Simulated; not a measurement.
# Ga4Li4S8, r2SCAN: a self-consistent calculation at fixed positions

Program: an electronic-structure code (development build), plane waves with its own PAW datasets. The cell is strained, with displaced atoms. It was generated, and needn't be a real material.

## Input

Lengths are in Å, energies in eV and positions fractional. Keys for the starting density, mixing and convergence are left out.

```yaml
crystal:
  lattice:
    - [6.488065, -0.003056, 0.001357]
    - [-0.003689, 7.848398, 0.007963]
    - [0.001296, 0.006297, 6.213586]
  atoms:
    - { symbol: Ga, position: [0.067329, 0.889546, 0.653199] }
    - { symbol: Ga, position: [0.945193, 0.119132, 0.148932] }
    - { symbol: Ga, position: [0.387758, 0.370142, 0.108177] }
    - { symbol: Ga, position: [0.525095, 0.627642, 0.660832] }
    - { symbol: Li, position: [0.43698, 0.917267, 0.131909] }
    - { symbol: Li, position: [0.55299, 0.127917, 0.648639] }
    - { symbol: Li, position: [0.084267, 0.364653, 0.651156] }
    - { symbol: Li, position: [0.955976, 0.620459, 0.159356] }
    - { symbol: S, position: [0.128071, 0.880107, 0.024563] }
    - { symbol: S, position: [0.928224, 0.118893, 0.524266] }
    - { symbol: S, position: [0.386692, 0.38334, 0.503191] }
    - { symbol: S, position: [0.556555, 0.627681, 0.979997] }
    - { symbol: S, position: [0.921166, 0.642399, 0.48188] }
    - { symbol: S, position: [0.098297, 0.376277, 0.99016] }
    - { symbol: S, position: [0.64248, 0.126139, 0.001419] }
    - { symbol: S, position: [0.395183, 0.847493, 0.50522] }
kpoints:
  mp_grid: { grid: [3, 3, 3], shift: [0.0, 0.5, 0.0] }
magnetization:
  spin_polarized: false
scf:
  occupations: { method: fermi_dirac, width: 0.0521 }
  lower_state_search: "off"
hamiltonian:
  pseudopotentials: { kind: paw }
  xc: r2scan
basis:
  ecutwfc: 500
```

## Result

- Free energy: -23243.3647 eV per cell, -1452.7103 eV per atom (its zero depends on the PAW datasets)
- Energy extrapolated to zero smearing: -23243.3647 eV per cell
- Valence electrons: 112
- k-points at the start of the run: 14
- Spin: not polarised

Electrons near each atom are the smooth valence density's integral over a sphere (radii in Å: Ga 1.40, Li 1.40, S 1.32). The spheres may overlap, only waves up to 11 Å⁻¹ are summed, and the values aren't ionic charges.

| Atom | Electrons |
|---|---|
| Ga 1 | 12.25 |
| Ga 2 | 12.20 |
| Ga 3 | 12.22 |
| Ga 4 | 12.54 |
| Li 5 | 3.23 |
| Li 6 | 2.84 |
| Li 7 | 3.39 |
| Li 8 | 3.18 |
| S 9 | 5.40 |
| S 10 | 5.48 |
| S 11 | 5.41 |
| S 12 | 5.58 |
| S 13 | 5.35 |
| S 14 | 5.63 |
| S 15 | 5.45 |
| S 16 | 5.50 |

Long-wave Fourier components of the smooth valence density, as the integral over the cell of the density times exp(-iG·r), in electrons:

| h k l | d, Å | Re | Im |
|---|---|---|---|
| 0 1 0 | 7.848 | 1.67 | 0.04 |
| 1 0 0 | 6.488 | 2.03 | -9.96 |
| 0 0 1 | 6.214 | 2.95 | 3.41 |
| 1 -1 0 | 5.003 | 23.3 | 8.10 |
| 1 1 0 | 4.998 | 24.1 | 1.05 |
| 0 1 1 | 4.877 | -18.2 | -18.0 |
| 0 1 -1 | 4.867 | 16.3 | -14.8 |
| 1 0 1 | 4.489 | -1.10 | -5.90 |
| 1 0 -1 | 4.487 | -2.23 | 4.27 |
| 0 2 0 | 3.924 | 1.18 | -0.56 |
| 1 -1 -1 | 3.899 | -3.34 | 4.45 |
| 1 1 1 | 3.898 | 5.89 | 11.7 |
| 1 -1 1 | 3.895 | 5.89 | 7.87 |
| 1 1 -1 | 3.892 | -9.16 | 0.45 |

This state isn't known to be the ground state.
